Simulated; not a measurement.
# Pd2Sn8, PBE with spin-orbit coupling: a self-consistent calculation at fixed positions

Program: an electronic-structure code (development build), plane waves with its own PAW datasets. The cell is a known structure type with other elements put in, then strained and with its atoms displaced. It was generated, and needn't be a real material.

## Input

Lengths are in Å, energies in eV and positions fractional. Keys for the starting density, mixing and convergence are left out.

```yaml
crystal:
  lattice:
    - [0.099965, 5.820009, 3.766006]
    - [0.204287, -5.81789, 3.762562]
    - [5.713786, -0.05494, -3.508876]
  atoms:
    - { symbol: Pd, position: [0.002165, 0.002022, 0.000565] }
    - { symbol: Pd, position: [0.75788, 0.252505, 0.503968] }
    - { symbol: Sn, position: [0.276418, 0.004911, 0.322504] }
    - { symbol: Sn, position: [0.683885, 0.95661, 0.673808] }
    - { symbol: Sn, position: [0.70792, 0.939447, 0.181495] }
    - { symbol: Sn, position: [0.751649, 0.528206, 0.812102] }
    - { symbol: Sn, position: [0.769704, 0.490656, 0.325294] }
    - { symbol: Sn, position: [0.166497, 0.445581, 0.676335] }
    - { symbol: Sn, position: [0.197993, 0.418785, 0.169732] }
    - { symbol: Sn, position: [0.24064, 0.017302, 0.830538] }
kpoints:
  mp_grid: { grid: [3, 3, 3], shift: [0.0, 0.0, 0.0] }
magnetization:
  noncollinear: true
  spin_orbit: true
scf:
  occupations: { method: methfessel_paxton, width: 0.0555 }
hamiltonian:
  pseudopotentials: { kind: paw_fr }
  xc: pbe
basis:
  ecutwfc: 420
```

## Result

- Free energy: -62156.9194 eV per cell, -6215.6919 eV per atom (its zero depends on the PAW datasets)
- Energy extrapolated to zero smearing: -62156.9185 eV per cell
- Valence electrons: 148
- k-points at the start of the run: 14
- Spin: spinor wavefunctions, with every site's spin moment under 0.01 μB

Electrons near each atom are the smooth valence density's integral over a sphere (radii in Å: Pd 1.40, Sn 1.40). The spheres may overlap, only waves up to 11 Å⁻¹ are summed, and the values aren't ionic charges.

| Atom | Electrons |
|---|---|
| Pd 1 | 18.10 |
| Pd 2 | 18.14 |
| Sn 3 | 12.25 |
| Sn 4 | 12.29 |
| Sn 5 | 12.27 |
| Sn 6 | 12.24 |
| Sn 7 | 12.36 |
| Sn 8 | 12.29 |
| Sn 9 | 12.24 |
| Sn 10 | 12.39 |

Long-wave Fourier components of the smooth valence density, as its integral over the cell times exp(-iG·r), in electrons:

| h k l | d, Å | Re | Im |
|---|---|---|---|
| 0 0 1 | 5.850 | -0.43 | 0.46 |
| 1 -1 0 | 5.818 | -0.10 | 0.59 |
| 0 1 0 | 5.745 | 16.6 | -18.4 |
| 1 0 0 | 5.703 | 18.7 | 16.4 |
| 1 0 -1 | 5.421 | 16.3 | -19.8 |
| 0 1 -1 | 5.373 | 18.1 | 16.7 |
| 1 -1 -1 | 4.163 | 34.1 | -0.12 |
| 1 -1 1 | 4.088 | 34.1 | -0.35 |
| 1 1 -1 | 3.754 | -0.17 | 0.93 |
| 0 1 1 | 3.442 | 12.4 | 11.6 |
| 1 0 1 | 3.412 | 12.0 | -13.6 |
| 1 -2 0 | 3.353 | 11.3 | -12.0 |
| 2 -1 0 | 3.328 | 10.9 | -12.4 |
| 2 -1 -1 | 3.288 | 13.9 | 11.4 |

This state isn't known to be the ground state.
